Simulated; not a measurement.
# Pb2CoTeO6, PBEsol: a self-consistent calculation at fixed positions

Program: an electronic-structure code (development build), plane waves with its own PAW datasets. The cell is strained, with displaced atoms. It was generated, and needn't be a real material.

## Input

Lengths are in Å, energies in eV and positions fractional. Keys for the starting density, mixing and convergence are left out.

```yaml
crystal:
  lattice:
    - [-2.795877, 2.797328, 3.993401]
    - [2.811857, -2.834162, 4.030757]
    - [2.807028, 2.845313, -4.019455]
  atoms:
    - { symbol: Pb, position: [0.228282, 0.760642, 0.490024] }
    - { symbol: Pb, position: [0.728928, 0.235903, 0.483707] }
    - { symbol: Co, position: [0.019554, 0.999792, 0.992911] }
    - { symbol: Te, position: [0.482978, 0.511498, 0.990447] }
    - { symbol: O, position: [0.257321, 0.270897, 0.553123] }
    - { symbol: O, position: [0.235716, 0.729831, 0.979884] }
    - { symbol: O, position: [0.735392, 0.742364, 0.476584] }
    - { symbol: O, position: [0.736248, 0.288108, 0.021919] }
    - { symbol: O, position: [0.252483, 0.222396, 0.968884] }
    - { symbol: O, position: [0.769917, 0.720716, 0.029052] }
kpoints:
  mp_grid: { grid: [4, 4, 5], shift: [0.5, 0.5, 0.0] }
magnetization:
  spin_polarized: false
scf:
  occupations: { method: fermi_dirac }
  lower_state_search: "off"
hamiltonian:
  pseudopotentials: { kind: paw }
  xc: pbesol
basis:
  ecutwfc: 420
```

## Result

- Free energy: -38862.0325 eV per cell, -3886.2032 eV per atom (its zero depends on the PAW datasets)
- Energy extrapolated to zero smearing: -38861.9491 eV per cell
- Valence electrons: 97
- k-points at the start of the run: 40
- Spin: not polarised

Electrons near each atom are the smooth valence density's integral over a sphere (radii in Å: Pb 1.40, Co 1.39, Te 1.40, O 0.95). The spheres may overlap, only waves up to 11 Å⁻¹ are summed, and the values aren't ionic charges.

| Atom | Electrons |
|---|---|
| Pb 1 | 11.78 |
| Pb 2 | 11.75 |
| Co 3 | 16.64 |
| Te 4 | 15.95 |
| O 5 | 5.82 |
| O 6 | 5.77 |
| O 7 | 5.68 |
| O 8 | 5.69 |
| O 9 | 5.68 |
| O 10 | 5.72 |

Long-wave Fourier components of the smooth valence density, as its integral over the cell times exp(-iG·r), in electrons:

| h k l | d, Å | Re | Im |
|---|---|---|---|
| 0 1 -1 | 4.636 | -2.73 | 0.53 |
| 0 1 0 | 4.611 | 1.21 | 1.01 |
| 1 0 0 | 4.596 | 2.41 | -3.06 |
| 1 0 -1 | 4.594 | -2.71 | -3.19 |
| 1 1 -1 | 4.012 | 16.6 | -3.67 |
| 0 0 1 | 3.989 | 16.7 | 0.69 |
| 1 -1 0 | 3.974 | 16.4 | -5.35 |
| 0 2 -1 | 2.837 | 26.9 | -5.05 |
| 1 1 -2 | 2.834 | 26.9 | -5.36 |
| 1 1 0 | 2.824 | 25.8 | 0.33 |
| 1 -1 1 | 2.821 | 25.2 | 0.95 |
| 2 0 -1 | 2.810 | 25.3 | 1.29 |
| 1 -1 -1 | 2.809 | 26.2 | -5.16 |
| 1 2 -2 | 2.425 | 4.57 | -0.58 |

This state isn't known to be the ground state.
